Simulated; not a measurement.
# Y8Na8S16, PBE: a self-consistent calculation at fixed positions

Program: an electronic-structure code (development build), plane waves with its own PAW datasets. The cell is strained, with displaced atoms. It was generated, and needn't be a real material.

## Input

Lengths are in Å, energies in eV and positions fractional. Keys for the starting density, mixing and convergence are left out.

```yaml
crystal:
  lattice:
    - [7.929708, 0.000118, -0.030672]
    - [-1.956698, 5.863551, -6.783131]
    - [1.956902, 7.962528, 6.570342]
  atoms:
    - { symbol: "Y", position: [0.865697, 0.870698, 0.381723] }
    - { symbol: "Y", position: [0.373385, 0.371884, 0.870994] }
    - { symbol: "Y", position: [0.12918, 0.620695, 0.133454] }
    - { symbol: "Y", position: [0.6282, 0.131082, 0.621704] }
    - { symbol: "Y", position: [0.36644, 0.872329, 0.377135] }
    - { symbol: "Y", position: [0.87617, 0.375736, 0.878945] }
    - { symbol: "Y", position: [0.624102, 0.627273, 0.128947] }
    - { symbol: "Y", position: [0.123402, 0.128939, 0.620832] }
    - { symbol: Na, position: [0.997699, 0.004554, 0.000375] }
    - { symbol: Na, position: [0.505846, 0.499875, 0.49601] }
    - { symbol: Na, position: [0.252249, 0.747374, 0.747517] }
    - { symbol: Na, position: [0.753898, 0.252242, 0.242139] }
    - { symbol: Na, position: [0.50213, 0.003403, 0.995666] }
    - { symbol: Na, position: [0.000324, 0.500498, 0.505595] }
    - { symbol: Na, position: [0.753838, 0.746601, 0.746212] }
    - { symbol: Na, position: [0.247497, 0.246064, 0.255645] }
    - { symbol: S, position: [0.570371, 0.827631, 0.552455] }
    - { symbol: S, position: [0.074127, 0.318749, 0.049858] }
    - { symbol: S, position: [0.809468, 0.569849, 0.308646] }
    - { symbol: S, position: [0.312166, 0.075866, 0.808268] }
    - { symbol: S, position: [0.065821, 0.826742, 0.549259] }
    - { symbol: S, position: [0.564024, 0.326047, 0.052615] }
    - { symbol: S, position: [0.319287, 0.576753, 0.305022] }
    - { symbol: S, position: [0.813015, 0.07457, 0.800255] }
    - { symbol: S, position: [0.190613, 0.928584, 0.194863] }
    - { symbol: S, position: [0.685867, 0.42704, 0.692463] }
    - { symbol: S, position: [0.428458, 0.667715, 0.944982] }
    - { symbol: S, position: [0.931191, 0.170588, 0.448073] }
    - { symbol: S, position: [0.688228, 0.921339, 0.196126] }
    - { symbol: S, position: [0.182863, 0.423316, 0.698074] }
    - { symbol: S, position: [0.931962, 0.672642, 0.940383] }
    - { symbol: S, position: [0.437906, 0.171666, 0.447132] }
kpoints:
  mp_grid: { grid: [3, 2, 2], shift: [0.5, 0.5, 0.5] }
magnetization:
  spin_polarized: false
scf:
  occupations: { method: fermi_dirac }
  lower_state_search: "off"
hamiltonian:
  pseudopotentials: { kind: paw }
  xc: pbe
basis:
  ecutwfc: 420
```

## Result

- Free energy: -57173.3109 eV per cell, -1786.6660 eV per atom (its zero depends on the PAW datasets)
- Energy extrapolated to zero smearing: -57173.3109 eV per cell
- Valence electrons: 256
- k-points at the start of the run: 6
- Spin: not polarised

Electrons near each atom are the smooth valence density's integral over a sphere (radii in Å: Y 1.40, Na 1.40, S 1.32). The spheres may overlap, only waves up to 11 Å⁻¹ are summed, and the values aren't ionic charges.

| Atom | Electrons |
|---|---|
| Y 1 | 8.85 |
| Y 2 | 8.86 |
| Y 3 | 8.79 |
| Y 4 | 8.85 |
| Y 5 | 8.84 |
| Y 6 | 8.82 |
| Y 7 | 8.82 |
| Y 8 | 8.82 |
| Na 9 | 8.25 |
| Na 10 | 8.26 |
| Na 11 | 8.24 |
| Na 12 | 8.24 |
| Na 13 | 8.25 |
| Na 14 | 8.25 |
| Na 15 | 8.25 |
| Na 16 | 8.25 |
| S 17 | 5.41 |
| S 18 | 5.40 |
| S 19 | 5.39 |
| S 20 | 5.38 |
| S 21 | 5.42 |
| S 22 | 5.39 |
| S 23 | 5.43 |
| S 24 | 5.39 |
| S 25 | 5.37 |
| S 26 | 5.39 |
| S 27 | 5.38 |
| S 28 | 5.42 |
| S 29 | 5.39 |
| S 30 | 5.41 |
| S 31 | 5.36 |
| S 32 | 5.41 |

Long-wave Fourier components of the smooth valence density, as its integral over the cell times exp(-iG·r), in electrons:

| h k l | d, Å | Re | Im |
|---|---|---|---|
| 0 0 1 | 10.326 | -1.76 | 0.23 |
| 0 1 0 | 8.970 | -0.75 | -1.02 |
| 1 0 0 | 7.620 | 0.08 | 0.51 |
| 0 1 1 | 6.846 | 0.74 | -2.01 |
| 1 0 1 | 6.754 | -0.69 | 0.02 |
| 0 1 -1 | 6.700 | -18.0 | -1.44 |
| 1 -1 0 | 6.525 | 0.91 | 0.52 |
| 1 -1 1 | 5.908 | -0.07 | 0.63 |
| 1 0 -1 | 5.654 | -0.01 | -1.73 |
| 1 1 0 | 5.284 | -0.05 | -0.87 |
| 1 -1 -1 | 5.193 | -0.68 | 1.32 |
| 0 0 2 | 5.163 | 1.07 | 0.32 |
| 1 1 1 | 4.997 | -1.44 | -1.19 |
| 1 0 2 | 4.695 | 1.99 | 0.35 |

This state isn't known to be the ground state.
